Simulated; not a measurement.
# BaGe, PBE: a self-consistent calculation at fixed positions

Program: an electronic-structure code (development build), plane waves with its own PAW datasets. The system is an isolated atom, molecule or cluster in a periodic box.

## Input

Lengths are in Å, energies in eV and positions fractional. Keys for the starting density, mixing and convergence are left out.

```yaml
crystal:
  lattice:
    - [7.265572, 0.0, 0.0]
    - [0.0, 12.936039, 0.0]
    - [0.0, 0.0, 9.872966]
  atoms:
    - { symbol: Ba, position: [0.967282, 0.121646, 0.79025] }
    - { symbol: Ge, position: [0.830701, 0.855733, 0.965006] }
kpoints:
  mp_grid: { grid: [1, 1, 1], shift: [0.0, 0.0, 0.0] }
magnetization:
  spin_polarized: false
scf:
  occupations: { method: fermi_dirac }
  lower_state_search: "off"
hamiltonian:
  pseudopotentials: { kind: paw }
  xc: pbe
basis:
  ecutwfc: 420
```

## Result

- Free energy: -10240.0066 eV per cell, -5120.0033 eV per atom (its zero depends on the PAW datasets)
- Energy extrapolated to zero smearing: -10239.8217 eV per cell
- Valence electrons: 24
- k-points at the start of the run: 1
- Spin: not polarised

Electrons near each atom are the smooth valence density's integral over a sphere (radii in Å: Ba 1.40, Ge 1.40). The spheres may overlap, only waves up to 11 Å⁻¹ are summed, and the values aren't ionic charges.

| Atom | Electrons |
|---|---|
| Ba 1 | 7.23 |
| Ge 2 | 12.36 |

Long-wave Fourier components of the smooth valence density, as its integral over the cell times exp(-iG·r), in electrons:

| h k l | d, Å | Re | Im |
|---|---|---|---|
| 0 1 0 | 12.936 | 15.1 | 4.64 |
| 0 0 1 | 9.873 | 15.4 | 11.3 |
| 0 1 1 | 7.848 | 12.5 | 16.1 |
| 0 1 -1 | 7.848 | 6.38 | 1.32 |
| 1 0 0 | 7.266 | 13.7 | 13.0 |
| 0 2 0 | 6.468 | -2.60 | 5.01 |
| 1 1 0 | 6.335 | 1.15 | 8.04 |
| 1 -1 0 | 6.335 | 16.6 | 7.90 |
| 1 0 1 | 5.852 | 3.87 | 18.8 |
| 1 0 -1 | 5.852 | 11.4 | 3.20 |
| 0 2 1 | 5.410 | 1.18 | 9.51 |
| 0 2 -1 | 5.410 | -6.36 | 10.2 |
| 1 1 1 | 5.332 | -2.35 | 14.4 |
| 1 1 -1 | 5.332 | -3.91 | 5.85 |

This state isn't known to be the ground state.
